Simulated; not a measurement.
# I6Cs2Si, a composed functional: a self-consistent calculation at fixed positions

Program: an electronic-structure code (development build), plane waves with its own PAW datasets. The cell is a known structure type with other elements put in, then strained and with its atoms displaced. It was generated, and needn't be a real material.

## Input

Lengths are in Å, energies in eV and positions fractional. Keys for the starting density, mixing and convergence are left out.

```yaml
crystal:
  lattice:
    - [0.22036, 5.70075, 5.65547]
    - [5.776323, 0.097253, 5.778576]
    - [5.689518, 5.737051, 0.184058]
  atoms:
    - { symbol: I, position: [0.760126, 0.264368, 0.216915] }
    - { symbol: I, position: [0.285546, 0.736698, 0.25422] }
    - { symbol: I, position: [0.244734, 0.768335, 0.719778] }
    - { symbol: I, position: [0.761069, 0.241965, 0.731401] }
    - { symbol: I, position: [0.236161, 0.24604, 0.773577] }
    - { symbol: I, position: [0.736447, 0.778518, 0.244889] }
    - { symbol: Cs, position: [0.256844, 0.225537, 0.251097] }
    - { symbol: Cs, position: [0.730078, 0.742455, 0.732141] }
    - { symbol: Si, position: [0.011044, 0.014466, 0.974059] }
kpoints:
  mp_grid: { grid: [2, 2, 2], shift: [0, 0, 0] }
magnetization:
  spin_polarized: false
scf:
  occupations: { method: fermi_dirac }
hamiltonian:
  pseudopotentials: { kind: paw }
  xc:
    exchange: pbe
    correlation: pbe
    exx: { coeff: 0.443, omega: 0.202 }
basis:
  ecutwfc: 420
```

## Result

The hybrid ran on the mesh above. Its free energy and density were then corrected to a 3×3×3 mesh, by adding the change that a PBE run showed between the two meshes.

- Free energy: -57129.8160 eV per cell, -6347.7573 eV per atom (its zero depends on the PAW datasets)
- Valence electrons: 124
- k-points at the start of the run: 8
- Spin: not polarised

Electrons near each atom are the smooth valence density's integral over a sphere (radii in Å: I 1.40, Cs 1.40, Si 1.40). The spheres may overlap, only waves up to 11 Å⁻¹ are summed, and the values aren't ionic charges.

| Atom | Electrons |
|---|---|
| I 1 | 15.10 |
| I 2 | 15.09 |
| I 3 | 15.08 |
| I 4 | 15.11 |
| I 5 | 15.12 |
| I 6 | 15.08 |
| Cs 7 | 6.69 |
| Cs 8 | 6.69 |
| Si 9 | 2.81 |

Long-wave Fourier components of the smooth valence density, as its integral over the cell times exp(-iG·r), in electrons:

| h k l | d, Å | Re | Im |
|---|---|---|---|
| 1 1 1 | 6.705 | -0.20 | 0.29 |
| 0 1 0 | 6.553 | 6.58 | -0.45 |
| 0 0 1 | 6.418 | 2.85 | 0.11 |
| 1 0 0 | 6.363 | 0.92 | 0.12 |
| 1 0 1 | 5.669 | 18.6 | 8.07 |
| 1 1 0 | 5.619 | 18.7 | -8.13 |
| 0 1 1 | 5.615 | 18.5 | -5.15 |
| 1 2 1 | 4.084 | -14.2 | 7.13 |
| 1 1 2 | 4.037 | -13.3 | -7.23 |
| 2 1 1 | 4.010 | -13.7 | 7.16 |
| 0 1 -1 | 3.971 | -14.7 | -7.40 |
| 1 -1 0 | 3.944 | -13.8 | 6.53 |
| 1 0 -1 | 3.868 | -13.5 | -3.41 |
| 1 2 2 | 3.466 | -2.89 | -0.65 |

This state isn't known to be the ground state.
